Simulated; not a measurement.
# Rh3BrSiLa, PBEsol: a self-consistent calculation at fixed positions

Program: an electronic-structure code (development build), plane waves with its own PAW datasets. The cell is a crystal's, with a point defect. It was generated, and needn't be a real material.

## Input

Lengths are in Å, energies in eV and positions fractional. Keys for the starting density, mixing and convergence are left out.

```yaml
crystal:
  lattice:
    - [5.904718, -0.040532, -0.107933]
    - [-2.987461, 5.423846, 0.039601]
    - [-0.061829, -0.009502, 3.620588]
  atoms:
    - { symbol: Rh, position: [0.549073, 0.984093, 0.46097] }
    - { symbol: Rh, position: [0.480943, 0.44736, 0.461373] }
    - { symbol: Rh, position: [0.892511, 0.432727, 0.463603] }
    - { symbol: Br, position: [0.33394, 0.686849, 0.011438] }
    - { symbol: Si, position: [0.668545, 0.337151, 0.906509] }
    - { symbol: La, position: [0.938367, 0.923896, 0.969973] }
kpoints:
  mp_grid: { grid: [4, 4, 5], shift: [0.5, 0.5, 0.0] }
magnetization:
  spin_polarized: false
scf:
  occupations: { method: fermi_dirac }
  lower_state_search: "off"
hamiltonian:
  pseudopotentials: { kind: paw }
  xc: pbesol
basis:
  ecutwfc: 420
```

## Result

- Free energy: -28536.0546 eV per cell, -4756.0091 eV per atom (its zero depends on the PAW datasets)
- Energy extrapolated to zero smearing: -28535.9846 eV per cell
- Valence electrons: 73
- k-points at the start of the run: 40
- Spin: not polarised

Electrons near each atom are the smooth valence density's integral over a sphere (radii in Å: Rh 1.40, Br 1.40, Si 1.40, La 1.40). The spheres may overlap, only waves up to 11 Å⁻¹ are summed, and the values aren't ionic charges.

| Atom | Electrons |
|---|---|
| Rh 1 | 16.48 |
| Rh 2 | 16.43 |
| Rh 3 | 16.77 |
| Br 4 | 6.38 |
| Si 5 | 4.63 |
| La 6 | 8.17 |

Long-wave Fourier components of the smooth valence density, as its integral over the cell times exp(-iG·r), in electrons:

| h k l | d, Å | Re | Im |
|---|---|---|---|
| 0 1 0 | 5.403 | -9.23 | -3.29 |
| 1 -1 0 | 5.209 | -10.0 | 0.17 |
| 1 0 0 | 5.150 | -13.8 | 12.5 |
| 0 0 1 | 3.619 | -25.6 | -7.02 |
| 1 -2 0 | 3.093 | -0.75 | 7.87 |
| 1 1 0 | 3.056 | 0.78 | -0.07 |
| 0 1 -1 | 3.015 | 12.1 | 7.93 |
| 1 -1 -1 | 3.013 | 10.6 | -0.94 |
| 1 0 -1 | 3.009 | 12.9 | -12.4 |
| 0 1 1 | 2.999 | 9.67 | 12.7 |
| 2 -1 0 | 2.951 | -1.60 | -13.0 |
| 1 -1 1 | 2.933 | 11.6 | 4.52 |
| 1 0 1 | 2.915 | 14.6 | -4.97 |
| 0 2 0 | 2.702 | 23.6 | 17.0 |

This state isn't known to be the ground state.
